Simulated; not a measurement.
# Te8Cu4Cl4, RPBE: a self-consistent calculation at fixed positions

Program: an electronic-structure code (development build), plane waves with its own PAW datasets. The cell is strained, with displaced atoms. It was generated, and needn't be a real material.

## Input

Lengths are in Å, energies in eV and positions fractional. Keys for the starting density, mixing and convergence are left out.

```yaml
crystal:
  lattice:
    - [8.087266, 0.041414, 0.029209]
    - [0.024903, 4.872259, -0.034182]
    - [-2.505618, -0.087964, 10.540458]
  atoms:
    - { symbol: Te, position: [0.949253, 0.270824, 0.368565] }
    - { symbol: Te, position: [0.564541, 0.758117, 0.139458] }
    - { symbol: Te, position: [0.084939, 0.746303, 0.639508] }
    - { symbol: Te, position: [0.428388, 0.216021, 0.851777] }
    - { symbol: Cu, position: [0.091906, 0.59469, 0.247709] }
    - { symbol: Cu, position: [0.41272, 0.159207, 0.255115] }
    - { symbol: Cu, position: [0.92899, 0.358427, 0.755279] }
    - { symbol: Cu, position: [0.579325, 0.86617, 0.758449] }
    - { symbol: Te, position: [0.649153, 0.492721, 0.364831] }
    - { symbol: Te, position: [0.859693, 0.994715, 0.117071] }
    - { symbol: Te, position: [0.366529, 0.511687, 0.635341] }
    - { symbol: Te, position: [0.137497, 0.978147, 0.857962] }
    - { symbol: Cl, position: [0.205379, 0.374962, 0.118641] }
    - { symbol: Cl, position: [0.288468, 0.873481, 0.380201] }
    - { symbol: Cl, position: [0.797106, 0.616037, 0.887215] }
    - { symbol: Cl, position: [0.702477, 0.081433, 0.606211] }
kpoints:
  mp_grid: { grid: [3, 4, 2], shift: [0.5, 0.0, 0.5] }
magnetization:
  spin_polarized: false
scf:
  occupations: { method: fermi_dirac }
  lower_state_search: "off"
hamiltonian:
  pseudopotentials: { kind: paw }
  xc: rpbe
basis:
  ecutwfc: 420
```

## Result

- Free energy: -86767.1727 eV per cell, -5422.9483 eV per atom (its zero depends on the PAW datasets)
- Energy extrapolated to zero smearing: -86767.1610 eV per cell
- Valence electrons: 232
- k-points at the start of the run: 12
- Spin: not polarised

Electrons near each atom are the smooth valence density's integral over a sphere (radii in Å: Te 1.40, Cu 1.40, Cl 1.28). The spheres may overlap, only waves up to 11 Å⁻¹ are summed, and the values aren't ionic charges.

| Atom | Electrons |
|---|---|
| Te 1 | 14.12 |
| Te 2 | 14.09 |
| Te 3 | 14.24 |
| Te 4 | 14.19 |
| Cu 5 | 18.74 |
| Cu 6 | 18.58 |
| Cu 7 | 18.42 |
| Cu 8 | 18.66 |
| Te 9 | 14.14 |
| Te 10 | 14.00 |
| Te 11 | 14.19 |
| Te 12 | 14.21 |
| Cl 13 | 6.38 |
| Cl 14 | 6.27 |
| Cl 15 | 6.27 |
| Cl 16 | 6.23 |

Long-wave Fourier components of the smooth valence density, as its integral over the cell times exp(-iG·r), in electrons:

| h k l | d, Å | Re | Im |
|---|---|---|---|
| 0 0 1 | 10.549 | 0.62 | 1.97 |
| 1 0 0 | 7.875 | 0.58 | -5.29 |
| 1 0 -1 | 7.137 | -2.45 | 2.87 |
| 1 0 1 | 5.717 | -4.46 | 2.99 |
| 0 0 2 | 5.274 | -80.1 | 3.26 |
| 1 0 -2 | 4.932 | 4.68 | 7.28 |
| 0 1 0 | 4.872 | -2.29 | -1.48 |
| 0 1 -1 | 4.447 | 29.7 | -7.26 |
| 0 1 1 | 4.399 | 17.2 | 11.6 |
| 1 1 0 | 4.155 | -18.0 | -0.75 |
| 1 -1 0 | 4.131 | -15.4 | 5.68 |
| 1 1 -1 | 4.053 | -30.4 | -3.74 |
| 2 0 -1 | 3.999 | 1.71 | -2.01 |
| 1 -1 -1 | 3.995 | 25.7 | 3.65 |

This state isn't known to be the ground state.
